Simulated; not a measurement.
# Zr, a composed functional: a self-consistent calculation at fixed positions

Program: an electronic-structure code (development build), plane waves with its own PAW datasets. The system is an isolated atom, molecule or cluster in a periodic box.

## Input

Lengths are in Å, energies in eV and positions fractional. Keys for the starting density, mixing and convergence are left out.

```yaml
crystal:
  lattice:
    - [8.134989, 0.0, 0.0]
    - [0.0, 8.095937, 0.0]
    - [0.0, 0.0, 8.278463]
  atoms:
    - { symbol: Zr, position: [0.5, 0.5, 0.5], spin: 2.0 }
kpoints:
  mp_grid: { grid: [1, 1, 1], shift: [0.0, 0.0, 0.0] }
magnetization:
  spin_polarized: true
scf:
  occupations: { method: fermi_dirac }
hamiltonian:
  pseudopotentials: { kind: paw }
  xc: { exchange: rpbe, correlation: lda }
basis:
  ecutwfc: 420
```

## Result

- Free energy: -4231.1030 eV per cell, -4231.1030 eV per atom (its zero depends on the PAW datasets)
- Energy extrapolated to zero smearing: -4231.0804 eV per cell
- Valence electrons: 12
- k-points at the start of the run: 1 (the crystal's symmetry wasn't imposed)
- Spin: collinear
- Total spin moment of the cell: about 2.0 μB

Electrons near each atom are the smooth valence density's integral over a sphere (radii in Å: Zr 1.40). The spheres may overlap, only waves up to 11 Å⁻¹ are summed, and the values aren't ionic charges. The spin moments are the program's own, from other spheres that don't overlap.

| Atom | Electrons | Spin moment, μB |
|---|---|---|
| Zr 1 | 9.74 | 2.04 |

Long-wave Fourier components of the smooth valence density, as its integral over the cell times exp(-iG·r), in electrons:

| h k l | d, Å | Re | Im |
|---|---|---|---|
| 0 0 1 | 8.278 | -10.6 | 0.00 |
| 1 0 0 | 8.135 | -10.5 | 0.00 |
| 0 1 0 | 8.096 | -10.5 | 0.00 |
| 1 0 1 | 5.802 | 9.41 | 0.00 |
| 1 0 -1 | 5.802 | 9.39 | 0.00 |
| 0 1 1 | 5.788 | 9.40 | 0.00 |
| 0 1 -1 | 5.788 | 9.38 | 0.00 |
| 1 1 0 | 5.738 | 9.34 | 0.00 |
| 1 -1 0 | 5.738 | 9.37 | 0.00 |
| 1 1 1 | 4.716 | -8.47 | 0.00 |
| 1 1 -1 | 4.716 | -8.47 | 0.00 |
| 1 -1 1 | 4.716 | -8.47 | 0.00 |
| 1 -1 -1 | 4.716 | -8.47 | 0.00 |
| 0 0 2 | 4.139 | 7.91 | 0.00 |

This state isn't known to be the ground state.
